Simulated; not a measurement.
# MgPbF12PdPt, revPBE: a self-consistent calculation at fixed positions

Program: an electronic-structure code (development build), plane waves with its own PAW datasets. The cell is a stack of two films. It was generated, and needn't be a real material.

## Input

Lengths are in Å, energies in eV and positions fractional. Keys for the starting density, mixing and convergence are left out.

```yaml
crystal:
  lattice:
    - [5.059984, -0.006184, 0.013882]
    - [-2.524425, -4.527531, 0.000426]
    - [0.026608, -0.015693, 9.598487]
  atoms:
    - { symbol: Mg, position: [0.443506, 0.438542, 0.13897] }
    - { symbol: Pb, position: [0.113615, 0.788777, 0.381322] }
    - { symbol: F, position: [0.421113, 0.109359, 0.259371] }
    - { symbol: F, position: [0.005958, 0.222437, 0.094247] }
    - { symbol: F, position: [0.912836, 0.037532, 0.442511] }
    - { symbol: F, position: [0.460482, 0.747827, 0.029966] }
    - { symbol: F, position: [0.833758, 0.622384, 0.206319] }
    - { symbol: F, position: [0.323959, 0.552225, 0.307605] }
    - { symbol: Pd, position: [0.984114, 0.471321, 0.920575] }
    - { symbol: Pt, position: [0.329792, 0.141323, 0.677898] }
    - { symbol: F, position: [0.359915, 0.853101, 0.794942] }
    - { symbol: F, position: [0.037088, 0.115681, 0.791946] }
    - { symbol: F, position: [0.652032, 0.430709, 0.794301] }
    - { symbol: F, position: [0.334528, 0.464436, 0.563958] }
    - { symbol: F, position: [0.646255, 0.179052, 0.584034] }
    - { symbol: F, position: [0.071663, 0.837516, 0.578834] }
kpoints:
  mp_grid: { grid: [4, 4, 2], shift: [0.5, 0.0, 0.0] }
magnetization:
  spin_polarized: true
scf:
  occupations: { method: fermi_dirac }
hamiltonian:
  pseudopotentials: { kind: paw }
  xc: revpbe
basis:
  ecutwfc: 420
```

## Result

- Free energy: -43062.0631 eV per cell, -2691.3789 eV per atom (its zero depends on the PAW datasets)
- Energy extrapolated to zero smearing: -43062.0128 eV per cell
- Valence electrons: 144
- k-points at the start of the run: 16
- Spin: collinear
- Total spin moment of the cell: about 1.9 μB

Electrons near each atom are the smooth valence density's integral over a sphere (radii in Å: Mg 1.40, Pb 1.40, F 0.96, Pd 1.40, Pt 1.40). The spheres may overlap, only waves up to 11 Å⁻¹ are summed, and the values aren't ionic charges. The spin moments are the program's own, from other spheres that don't overlap.

| Atom | Electrons | Spin moment, μB |
|---|---|---|
| Mg 1 | 10.10 | 0.00 |
| Pb 2 | 12.28 | 0.00 |
| F 3 | 6.75 | 0.00 |
| F 4 | 6.68 | 0.15 |
| F 5 | 6.67 | 0.00 |
| F 6 | 6.68 | 0.12 |
| F 7 | 6.75 | 0.01 |
| F 8 | 6.72 | 0.00 |
| Pd 9 | 16.85 | 1.08 |
| Pt 10 | 18.60 | 0.06 |
| F 11 | 6.70 | 0.04 |
| F 12 | 6.82 | 0.08 |
| F 13 | 6.75 | 0.07 |
| F 14 | 6.67 | 0.01 |
| F 15 | 6.83 | 0.01 |
| F 16 | 6.95 | 0.00 |

Long-wave Fourier components of the smooth valence density, as its integral over the cell times exp(-iG·r), in electrons:

| h k l | d, Å | Re | Im |
|---|---|---|---|
| 0 0 1 | 9.598 | -3.34 | 9.07 |
| 0 0 2 | 4.799 | -10.1 | -4.64 |
| 0 1 0 | 4.531 | -6.37 | -9.12 |
| 1 0 0 | 4.422 | 4.96 | -25.7 |
| 1 -1 0 | 4.413 | -1.93 | -14.8 |
| 0 1 1 | 4.102 | -8.85 | 8.33 |
| 0 1 -1 | 4.092 | -41.1 | -12.4 |
| 1 0 1 | 4.026 | 5.20 | 11.1 |
| 1 -1 1 | 4.015 | -0.26 | 9.18 |
| 1 0 -1 | 4.007 | -1.02 | 9.72 |
| 1 -1 -1 | 4.005 | -18.8 | 24.9 |
| 0 1 2 | 3.300 | -22.3 | 2.55 |
| 0 1 -2 | 3.289 | 11.9 | 11.7 |
| 1 0 2 | 3.263 | 13.2 | 31.6 |

This state isn't known to be the ground state.
